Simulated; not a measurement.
# WBr6Cs2Te, PBE: a self-consistent calculation at fixed positions

Program: an electronic-structure code (development build), plane waves with its own PAW datasets. The cell is a crystal's, with a point defect. It was generated, and needn't be a real material.

## Input

Lengths are in Å, energies in eV and positions fractional. Keys for the starting density, mixing and convergence are left out.

```yaml
crystal:
  lattice:
    - [0.011224, 5.583409, 5.565041]
    - [5.636335, -0.018662, 5.594928]
    - [5.640602, 5.617563, -0.02293]
  atoms:
    - { symbol: W, position: [0.008322, 0.014088, 0.008276] }
    - { symbol: Br, position: [0.808821, 0.278609, 0.206912] }
    - { symbol: Br, position: [0.211777, 0.795776, 0.241375] }
    - { symbol: Br, position: [0.223395, 0.782225, 0.72361] }
    - { symbol: Br, position: [0.75007, 0.262594, 0.756244] }
    - { symbol: Br, position: [0.228604, 0.23814, 0.732112] }
    - { symbol: Br, position: [0.75719, 0.780183, 0.245145] }
    - { symbol: Cs, position: [0.215771, 0.273854, 0.251213] }
    - { symbol: Cs, position: [0.712469, 0.748438, 0.759335] }
    - { symbol: Te, position: [0.4484, 0.538954, 0.483961] }
kpoints:
  mp_grid: { grid: [3, 3, 3], shift: [0.5, 0.0, 0.0] }
magnetization:
  spin_polarized: false
scf:
  occupations: { method: fermi_dirac }
  lower_state_search: "off"
hamiltonian:
  pseudopotentials: { kind: paw }
  xc: pbe
basis:
  ecutwfc: 420
```

## Result

- Free energy: -45411.0381 eV per cell, -4541.1038 eV per atom (its zero depends on the PAW datasets)
- Energy extrapolated to zero smearing: -45410.8727 eV per cell
- Valence electrons: 90
- k-points at the start of the run: 14
- Spin: not polarised

Electrons near each atom are the smooth valence density's integral over a sphere (radii in Å: W 1.40, Br 1.40, Cs 1.40, Te 1.40). The spheres may overlap, only waves up to 11 Å⁻¹ are summed, and the values aren't ionic charges.

| Atom | Electrons |
|---|---|
| W 1 | 12.15 |
| Br 2 | 6.09 |
| Br 3 | 6.21 |
| Br 4 | 6.06 |
| Br 5 | 6.04 |
| Br 6 | 6.14 |
| Br 7 | 6.07 |
| Cs 8 | 6.68 |
| Cs 9 | 6.67 |
| Te 10 | 14.01 |

Long-wave Fourier components of the smooth valence density, as its integral over the cell times exp(-iG·r), in electrons:

| h k l | d, Å | Re | Im |
|---|---|---|---|
| 0 0 1 | 6.503 | -1.01 | -1.85 |
| 0 1 0 | 6.497 | 0.07 | 1.98 |
| 1 1 1 | 6.468 | 0.20 | -4.19 |
| 1 0 0 | 6.450 | 4.00 | -5.04 |
| 0 1 1 | 5.633 | 22.6 | -4.26 |
| 1 0 1 | 5.610 | 21.8 | 3.08 |
| 1 1 0 | 5.591 | 22.5 | -6.08 |
| 1 1 2 | 3.980 | 20.5 | 1.98 |
| 0 1 -1 | 3.979 | 20.4 | -5.24 |
| 1 2 1 | 3.971 | 21.8 | -2.66 |
| 1 -1 0 | 3.969 | 20.2 | 6.82 |
| 1 0 -1 | 3.966 | 21.6 | 8.60 |
| 2 1 1 | 3.942 | 18.7 | 3.69 |
| 0 1 2 | 3.397 | -4.40 | -1.51 |

This state isn't known to be the ground state.
